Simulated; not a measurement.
# La2C2Ge6, PBE: a self-consistent calculation at fixed positions

Program: an electronic-structure code (development build), plane waves with its own PAW datasets. The cell is a known structure type with other elements put in, then strained and with its atoms displaced. It was generated, and needn't be a real material.

## Input

Lengths are in Å, energies in eV and positions fractional. Keys for the starting density, mixing and convergence are left out.

```yaml
crystal:
  lattice:
    - [2.993099, 5.434897, -0.290802]
    - [-2.894081, 5.377729, -0.013663]
    - [-0.257722, -0.163468, 5.716524]
  atoms:
    - { symbol: La, position: [0.287898, 0.362765, 0.731585] }
    - { symbol: La, position: [0.687529, 0.610691, 0.243312] }
    - { symbol: C, position: [0.986245, 0.027268, 0.001492] }
    - { symbol: C, position: [0.032482, 0.969386, 0.484999] }
    - { symbol: Ge, position: [0.164235, 0.202228, 0.265822] }
    - { symbol: Ge, position: [0.841145, 0.411898, 0.774294] }
    - { symbol: Ge, position: [0.645215, 0.19427, 0.2319] }
    - { symbol: Ge, position: [0.787846, 0.821333, 0.748461] }
    - { symbol: Ge, position: [0.167476, 0.624227, 0.240966] }
    - { symbol: Ge, position: [0.425444, 0.799615, 0.761878] }
kpoints:
  mp_grid: { grid: [4, 4, 3], shift: [0.0, 0.0, 0.0] }
magnetization:
  spin_polarized: false
scf:
  occupations: { method: fermi_dirac }
  lower_state_search: "off"
hamiltonian:
  pseudopotentials: { kind: paw }
  xc: pbe
basis:
  ecutwfc: 420
```

## Result

- Free energy: -38763.7691 eV per cell, -3876.3769 eV per atom (its zero depends on the PAW datasets)
- Energy extrapolated to zero smearing: -38763.6904 eV per cell
- Valence electrons: 114
- k-points at the start of the run: 26
- Spin: not polarised

Electrons near each atom are the smooth valence density's integral over a sphere (radii in Å: La 1.40, C 1.06, Ge 1.40). The spheres may overlap, only waves up to 11 Å⁻¹ are summed, and the values aren't ionic charges.

| Atom | Electrons |
|---|---|
| La 1 | 8.42 |
| La 2 | 8.49 |
| C 3 | 3.31 |
| C 4 | 3.30 |
| Ge 5 | 13.04 |
| Ge 6 | 13.28 |
| Ge 7 | 12.93 |
| Ge 8 | 13.13 |
| Ge 9 | 12.98 |
| Ge 10 | 13.13 |

Long-wave Fourier components of the smooth valence density, as its integral over the cell times exp(-iG·r), in electrons:

| h k l | d, Å | Re | Im |
|---|---|---|---|
| 0 0 1 | 5.691 | 2.98 | -0.38 |
| 1 1 0 | 5.399 | -6.44 | -5.01 |
| 1 0 0 | 5.189 | 5.37 | 4.44 |
| 0 1 0 | 5.124 | -6.39 | 0.85 |
| 1 0 -1 | 4.057 | 13.3 | 9.20 |
| 1 1 -1 | 4.030 | -14.1 | 9.39 |
| 0 1 1 | 3.913 | -20.8 | -0.01 |
| 1 1 1 | 3.813 | 18.3 | -11.3 |
| 0 1 -1 | 3.711 | 18.1 | -0.38 |
| 1 0 1 | 3.645 | -15.1 | -1.09 |
| 2 1 0 | 3.089 | -2.68 | 1.44 |
| 1 2 0 | 3.048 | 0.18 | 1.63 |
| 1 -1 0 | 2.934 | -4.13 | 6.26 |
| 0 0 2 | 2.846 | -58.2 | 1.92 |

This state isn't known to be the ground state.
